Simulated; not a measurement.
# Y4F4S4, PBE: a self-consistent calculation at fixed positions

Program: an electronic-structure code (development build), plane waves with its own PAW datasets. The cell is a slab in vacuum. It was generated, and needn't be a real material.

## Input

Lengths are in Å, energies in eV and positions fractional. Keys for the starting density, mixing and convergence are left out.

```yaml
crystal:
  lattice:
    - [16.466961, 0.0, 0.0]
    - [0.626436, -3.934061, 0.0]
    - [0.0, 0.0, 12.963393]
  atoms:
    - { symbol: "Y", position: [0.758387, 0.689494, 0.021938] }
    - { symbol: "Y", position: [0.258932, 0.4616, 0.056442] }
    - { symbol: F, position: [0.273186, 0.938357, 0.156251] }
    - { symbol: F, position: [0.776758, 0.695391, 0.197199] }
    - { symbol: S, position: [0.954098, 0.072754, 0.23955] }
    - { symbol: S, position: [0.411637, 0.393144, 0.026817] }
    - { symbol: S, position: [0.593395, 0.762072, 0.066695] }
    - { symbol: S, position: [0.094881, 0.526854, 0.107039] }
    - { symbol: F, position: [0.767438, 0.174588, 0.109098] }
    - { symbol: F, position: [0.288072, 0.434513, 0.235004] }
    - { symbol: "Y", position: [0.004951, 0.066158, 0.036239] }
    - { symbol: "Y", position: [0.523436, 0.331871, 0.17476] }
kpoints:
  mp_grid: { grid: [2, 5, 1], shift: [0.5, 0.5, 0.0] }
magnetization:
  spin_polarized: false
scf:
  occupations: { method: fermi_dirac }
  lower_state_search: "off"
hamiltonian:
  pseudopotentials: { kind: paw }
  xc: pbe
basis:
  ecutwfc: 420
```

## Result

- Free energy: -22242.1065 eV per cell, -1853.5089 eV per atom (its zero depends on the PAW datasets)
- Energy extrapolated to zero smearing: -22241.9756 eV per cell
- Valence electrons: 96
- k-points at the start of the run: 5
- Spin: not polarised

Electrons near each atom are the smooth valence density's integral over a sphere (radii in Å: Y 1.40, F 0.96, S 1.32). The spheres may overlap, only waves up to 11 Å⁻¹ are summed, and the values aren't ionic charges.

| Atom | Electrons |
|---|---|
| Y 1 | 8.73 |
| Y 2 | 8.81 |
| F 3 | 6.62 |
| F 4 | 6.61 |
| S 5 | 4.89 |
| S 6 | 5.29 |
| S 7 | 5.31 |
| S 8 | 5.30 |
| F 9 | 6.65 |
| F 10 | 6.59 |
| Y 11 | 8.82 |
| Y 12 | 8.79 |

Long-wave Fourier components of the smooth valence density, as its integral over the cell times exp(-iG·r), in electrons:

| h k l | d, Å | Re | Im |
|---|---|---|---|
| 1 0 0 | 16.262 | 0.07 | -0.21 |
| 0 0 1 | 12.963 | 62.7 | -53.3 |
| 1 0 1 | 10.137 | -2.05 | 3.15 |
| 1 0 -1 | 10.137 | 2.20 | -0.01 |
| 2 0 0 | 8.131 | -15.2 | 5.77 |
| 2 0 1 | 6.888 | -5.01 | 10.3 |
| 2 0 -1 | 6.888 | -14.0 | -10.1 |
| 0 0 2 | 6.482 | 9.12 | -49.2 |
| 1 0 2 | 6.021 | 2.64 | 6.17 |
| 1 0 -2 | 6.021 | 3.42 | -0.02 |
| 3 0 0 | 5.421 | 6.16 | 0.27 |
| 2 0 2 | 5.068 | -0.75 | 5.16 |
| 2 0 -2 | 5.068 | 3.41 | -15.5 |
| 3 0 1 | 5.001 | 10.7 | -7.45 |

This state isn't known to be the ground state.
